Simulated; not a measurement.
# TiAl11As12, PBE +U: a self-consistent calculation at fixed positions

Program: an electronic-structure code (development build), plane waves with its own PAW datasets. The cell is a crystal's, with a point defect. It was generated, and needn't be a real material.

## Input

Lengths are in Å, energies in eV and positions fractional. Keys for the starting density, mixing and convergence are left out.

```yaml
crystal:
  lattice:
    - [0.0, 5.70691949, 5.70691949]
    - [5.70691949, 0.0, 5.70691949]
    - [8.56037924, 8.56037924, 0.0]
  atoms:
    - { symbol: Ti, position: [0.0, 0.0, 0.0], spin: 1.0 }
    - { symbol: Al, position: [0.0, 0.0, 0.333333333] }
    - { symbol: Al, position: [0.0, 0.0, 0.666666667] }
    - { symbol: Al, position: [0.0, 0.5, 0.0] }
    - { symbol: Al, position: [0.0, 0.5, 0.333333333] }
    - { symbol: Al, position: [0.0, 0.5, 0.666666667] }
    - { symbol: Al, position: [0.5, 0.0, 0.0] }
    - { symbol: Al, position: [0.5, 0.0, 0.333333333] }
    - { symbol: Al, position: [0.5, 0.0, 0.666666667] }
    - { symbol: Al, position: [0.5, 0.5, 0.0] }
    - { symbol: Al, position: [0.5, 0.5, 0.333333333] }
    - { symbol: Al, position: [0.5, 0.5, 0.666666667] }
    - { symbol: As, position: [0.125, 0.125, 0.083333333] }
    - { symbol: As, position: [0.125, 0.125, 0.416666667] }
    - { symbol: As, position: [0.125, 0.125, 0.75] }
    - { symbol: As, position: [0.125, 0.625, 0.083333333] }
    - { symbol: As, position: [0.125, 0.625, 0.416666667] }
    - { symbol: As, position: [0.125, 0.625, 0.75] }
    - { symbol: As, position: [0.625, 0.125, 0.083333333] }
    - { symbol: As, position: [0.625, 0.125, 0.416666667] }
    - { symbol: As, position: [0.625, 0.125, 0.75] }
    - { symbol: As, position: [0.625, 0.625, 0.083333333] }
    - { symbol: As, position: [0.625, 0.625, 0.416666667] }
    - { symbol: As, position: [0.625, 0.625, 0.75] }
kpoints:
  mp_grid: { grid: [3, 3, 2], shift: [0.5, 0.5, 0.0] }
magnetization:
  spin_polarized: true
scf:
  occupations: { method: fermi_dirac }
hamiltonian:
  pseudopotentials: { kind: paw }
  xc: pbe
  hubbard:
    projectors: all-electron-ortho-atomic
    sites: [{ species: Ti, l: d, u_eff: 6.29 }]
basis:
  ecutwfc: 420
```

## Result

- Free energy: -66692.4872 eV per cell, -2778.8536 eV per atom (its zero depends on the PAW datasets)
- Energy extrapolated to zero smearing: -66692.4871 eV per cell
- Valence electrons: 225
- k-points at the start of the run: 10 (the crystal's symmetry wasn't imposed)
- Spin: collinear

Electrons near each atom are the smooth valence density's integral over a sphere (radii in Å: Ti 1.40, Al 1.40, As 1.40). The spheres may overlap, only waves up to 11 Å⁻¹ are summed, and the values aren't ionic charges. The spin moments are the program's own, from other spheres that don't overlap.

| Atom | Electrons | Spin moment, μB |
|---|---|---|
| Ti 1 | 10.83 | 0.93 |
| Al 2 | 2.17 | 0.00 |
| Al 3 | 2.17 | 0.00 |
| Al 4 | 2.17 | 0.00 |
| Al 5 | 2.17 | 0.00 |
| Al 6 | 2.17 | 0.00 |
| Al 7 | 2.17 | 0.00 |
| Al 8 | 2.17 | 0.00 |
| Al 9 | 2.17 | 0.00 |
| Al 10 | 2.17 | 0.00 |
| Al 11 | 2.17 | 0.00 |
| Al 12 | 2.17 | 0.00 |
| As 13 | 14.36 | -0.02 |
| As 14 | 14.29 | 0.00 |
| As 15 | 14.36 | -0.02 |
| As 16 | 14.36 | -0.02 |
| As 17 | 14.29 | 0.00 |
| As 18 | 14.29 | 0.00 |
| As 19 | 14.36 | -0.02 |
| As 20 | 14.29 | 0.00 |
| As 21 | 14.29 | 0.00 |
| As 22 | 14.29 | 0.00 |
| As 23 | 14.29 | 0.00 |
| As 24 | 14.29 | 0.00 |

Eigenvalues of the Hubbard occupation matrices (spin up; spin down):

- Ti 1 3d: 0.05 0.18 0.26 0.28 0.98; 0.03 0.04 0.15 0.17 0.17

Long-wave Fourier components of the smooth valence density, as its integral over the cell times exp(-iG·r), in electrons:

| h k l | d, Å | Re | Im |
|---|---|---|---|
| 0 0 1 | 9.885 | 8.70 | -0.01 |
| 1 1 1 | 6.989 | 8.43 | 0.03 |
| 0 1 1 | 6.590 | 8.36 | 0.00 |
| 1 0 1 | 6.590 | 8.35 | -0.01 |
| 0 1 0 | 6.590 | 8.38 | -0.04 |
| 1 0 0 | 6.590 | 8.38 | -0.04 |
| 1 1 2 | 5.707 | 8.20 | 0.04 |
| 1 1 0 | 5.707 | 8.16 | 0.00 |
| 0 0 2 | 4.942 | 7.97 | -0.07 |
| 0 1 2 | 4.795 | 7.90 | 0.00 |
| 1 0 2 | 4.795 | 7.87 | -0.01 |
| 0 1 -1 | 4.795 | 7.89 | -0.02 |
| 1 0 -1 | 4.795 | 7.93 | -0.02 |
| 1 1 3 | 4.035 | 7.62 | 0.00 |

This state isn't known to be the ground state.
